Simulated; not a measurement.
# Fe2Cr4O8, PBE +U: a self-consistent calculation at fixed positions

Program: an electronic-structure code (development build), plane waves with its own PAW datasets. The cell is a known structure type with other elements put in, at an estimated volume. It was generated, and needn't be a real material.

## Input

Lengths are in Å, energies in eV and positions fractional. Keys for the starting density, mixing and convergence are left out.

```yaml
crystal:
  lattice:
    - [0.0, 4.09912923, 4.09912923]
    - [4.09912923, 0.0, 4.09912923]
    - [4.09912923, 4.09912923, 0.0]
  atoms:
    - { symbol: Fe, position: [0.0, 0.0, 0.0], spin: 4.0 }
    - { symbol: Fe, position: [0.25, 0.25, 0.25], spin: 4.0 }
    - { symbol: Cr, position: [0.625, 0.625, 0.625], spin: 3.0 }
    - { symbol: Cr, position: [0.125, 0.625, 0.625], spin: 3.0 }
    - { symbol: Cr, position: [0.625, 0.625, 0.125], spin: 3.0 }
    - { symbol: Cr, position: [0.625, 0.125, 0.625], spin: 3.0 }
    - { symbol: O, position: [0.385, 0.385, 0.385] }
    - { symbol: O, position: [0.405, 0.865, 0.865] }
    - { symbol: O, position: [0.385, 0.385, 0.845] }
    - { symbol: O, position: [0.865, 0.405, 0.865] }
    - { symbol: O, position: [0.845, 0.385, 0.385] }
    - { symbol: O, position: [0.865, 0.865, 0.865] }
    - { symbol: O, position: [0.385, 0.845, 0.385] }
    - { symbol: O, position: [0.865, 0.865, 0.405] }
kpoints:
  mp_grid: { grid: [4, 4, 4], shift: [0.0, 0.0, 0.0] }
magnetization:
  spin_polarized: true
scf:
  occupations: { method: fermi_dirac }
hamiltonian:
  pseudopotentials: { kind: paw }
  xc: pbe
  hubbard:
    projectors: all-electron-ortho-atomic
    sites:
      - { species: Cr, l: d, u_eff: 2.38 }
      - { species: Fe, l: d, u_eff: 3.32 }
basis:
  ecutwfc: 420
```

## Result

- Free energy: -27007.3840 eV per cell, -1929.0989 eV per atom (its zero depends on the PAW datasets)
- Energy extrapolated to zero smearing: -27007.3839 eV per cell
- Valence electrons: 136
- k-points at the start of the run: 36 (the crystal's symmetry wasn't imposed)
- Spin: collinear
- Total spin moment of the cell: about 2.0 μB

Electrons near each atom are the smooth valence density's integral over a sphere (radii in Å: Fe 1.40, Cr 1.40, O 0.95). The spheres may overlap, only waves up to 11 Å⁻¹ are summed, and the values aren't ionic charges. The spin moments are the program's own, from other spheres that don't overlap.

| Atom | Electrons | Spin moment, μB |
|---|---|---|
| Fe 1 | 16.11 | 3.15 |
| Fe 2 | 16.11 | 3.15 |
| Cr 3 | 14.32 | -2.36 |
| Cr 4 | 14.31 | 2.40 |
| Cr 5 | 14.32 | -2.36 |
| Cr 6 | 14.32 | -2.36 |
| O 7 | 5.83 | 0.04 |
| O 8 | 5.83 | 0.04 |
| O 9 | 5.83 | 0.04 |
| O 10 | 5.83 | 0.04 |
| O 11 | 5.83 | 0.04 |
| O 12 | 5.83 | 0.04 |
| O 13 | 5.83 | 0.04 |
| O 14 | 5.83 | 0.04 |

Long-wave Fourier components of the smooth valence density, as its integral over the cell times exp(-iG·r), in electrons:

| h k l | d, Å | Re | Im |
|---|---|---|---|
| 0 0 1 | 4.733 | -5.58 | 5.58 |
| 0 1 0 | 4.733 | -5.58 | 5.58 |
| 1 0 0 | 4.733 | -5.59 | 5.59 |
| 1 1 1 | 4.733 | -5.58 | -5.58 |
| 1 0 1 | 4.099 | -0.06 | 0.00 |
| 1 1 0 | 4.099 | 0.06 | 0.00 |
| 0 1 -1 | 2.898 | 22.8 | 0.00 |
| 1 0 -1 | 2.898 | 22.7 | 0.00 |
| 1 1 2 | 2.898 | 22.7 | 0.00 |
| 1 2 1 | 2.898 | 22.7 | 0.00 |
| 1 -1 0 | 2.898 | 22.7 | 0.00 |
| 2 1 1 | 2.898 | 22.8 | 0.00 |
| 0 1 2 | 2.472 | 20.8 | 20.8 |
| 0 2 1 | 2.472 | 20.8 | 20.8 |

This state isn't known to be the ground state.
